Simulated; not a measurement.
# ZrTe, a composed functional: a self-consistent calculation at fixed positions

Program: an electronic-structure code (development build), plane waves with its own PAW datasets. The cell is a known structure type with other elements put in, at an estimated volume, with no exact symmetry. It was generated, and needn't be a real material.

## Input

Lengths are in Å, energies in eV and positions fractional. Keys for the starting density, mixing and convergence are left out.

```yaml
crystal:
  lattice:
    - [-0.03893529, 2.89471681, 2.86674627]
    - [2.898926, -0.04475266, 2.87256465]
    - [2.87256364, 2.87417181, -0.0183903]
  atoms:
    - { symbol: Zr, position: [0.463541, 0.542781, 0.499134] }
    - { symbol: Te, position: [0.01706, 0.983623, 0.012788] }
kpoints:
  mp_grid: { grid: [5, 5, 5], shift: [0.5, 0.5, 0.0] }
magnetization:
  spin_polarized: false
scf:
  occupations: { method: fermi_dirac }
  lower_state_search: "off"
hamiltonian:
  pseudopotentials: { kind: paw }
  xc: { exchange: rpbe, correlation: lda }
basis:
  ecutwfc: 420
```

## Result

- Free energy: -11283.8370 eV per cell, -5641.9185 eV per atom (its zero depends on the PAW datasets)
- Energy extrapolated to zero smearing: -11283.8036 eV per cell
- Valence electrons: 28
- k-points at the start of the run: 63
- Spin: not polarised

Electrons near each atom are the smooth valence density's integral over a sphere (radii in Å: Zr 1.40, Te 1.40). The spheres may overlap, only waves up to 11 Å⁻¹ are summed, and the values aren't ionic charges.

| Atom | Electrons |
|---|---|
| Zr 1 | 10.16 |
| Te 2 | 14.47 |

Long-wave Fourier components of the smooth valence density, as the integral over the cell of the density times exp(-iG·r), in electrons:

| h k l | d, Å | Re | Im |
|---|---|---|---|
| 0 1 0 | 3.374 | 3.84 | 2.92 |
| 1 0 0 | 3.365 | 3.77 | -2.69 |
| 0 0 1 | 3.334 | 3.60 | -0.88 |
| 1 1 1 | 3.306 | 3.59 | -0.65 |
| 1 0 1 | 2.906 | 14.6 | -0.34 |
| 0 1 1 | 2.905 | 14.7 | -1.31 |
| 1 1 0 | 2.879 | 14.7 | -0.27 |
| 1 -1 0 | 2.078 | 9.18 | 0.31 |
| 0 1 -1 | 2.054 | 9.34 | 0.23 |
| 1 0 -1 | 2.049 | 9.46 | 0.57 |
| 1 2 1 | 2.040 | 9.33 | -0.88 |
| 2 1 1 | 2.037 | 9.27 | -0.54 |
| 1 1 2 | 2.032 | 9.31 | -1.10 |
| 1 -1 1 | 1.765 | 2.62 | -2.56 |

This state isn't known to be the ground state.
